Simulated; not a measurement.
# GdP, r2SCAN: a self-consistent calculation at fixed positions

Program: an electronic-structure code (development build), plane waves with its own PAW datasets. The cell is a known structure type with other elements put in, at an estimated volume. It was generated, and needn't be a real material.

## Input

Lengths are in Å, energies in eV and positions fractional. Keys for the starting density, mixing and convergence are left out.

```yaml
crystal:
  lattice:
    - [0.0, 2.846267, 2.846267]
    - [2.846267, 0.0, 2.846267]
    - [2.846267, 2.846267, 0.0]
  atoms:
    - { symbol: Gd, position: [0.0, 0.0, 0.0] }
    - { symbol: P, position: [0.5, 0.5, 0.5] }
kpoints:
  mp_grid: { grid: [6, 6, 6], shift: [0.0, 0.0, 0.0] }
magnetization:
  spin_polarized: false
scf:
  occupations: { method: fermi_dirac, width: 0.129 }
hamiltonian:
  pseudopotentials: { kind: paw }
  xc: r2scan
basis:
  ecutwfc: 500
```

## Result

- Free energy: -10100.6203 eV per cell, -5050.3101 eV per atom (its zero depends on the PAW datasets)
- Energy extrapolated to zero smearing: -10100.5068 eV per cell
- Valence electrons: 23
- k-points at the start of the run: 112 (the crystal's symmetry wasn't imposed)
- Spin: not polarised

Electrons near each atom are the smooth valence density's integral over a sphere (radii in Å: Gd 1.40, P 1.39). The spheres may overlap, only waves up to 11 Å⁻¹ are summed, and the values aren't ionic charges.

| Atom | Electrons |
|---|---|
| Gd 1 | 15.82 |
| P 2 | 4.64 |

Long-wave Fourier components of the smooth valence density, as its integral over the cell times exp(-iG·r), in electrons:

| h k l | d, Å | Re | Im |
|---|---|---|---|
| 0 1 0 | 3.287 | 9.04 | 0.00 |
| 1 0 0 | 3.287 | 9.04 | 0.00 |
| 0 0 1 | 3.287 | 9.04 | 0.00 |
| 1 1 1 | 3.287 | 9.07 | 0.00 |
| 0 1 1 | 2.846 | 11.6 | 0.00 |
| 1 0 1 | 2.846 | 11.6 | 0.00 |
| 1 1 0 | 2.846 | 11.6 | 0.00 |
| 1 -1 0 | 2.013 | 6.94 | 0.00 |
| 0 1 -1 | 2.013 | 6.94 | 0.00 |
| 1 0 -1 | 2.013 | 6.94 | 0.00 |
| 1 2 1 | 2.013 | 6.93 | 0.00 |
| 2 1 1 | 2.013 | 6.93 | 0.00 |
| 1 1 2 | 2.013 | 6.93 | 0.00 |
| 0 2 1 | 1.716 | 5.10 | 0.00 |

This state isn't known to be the ground state.
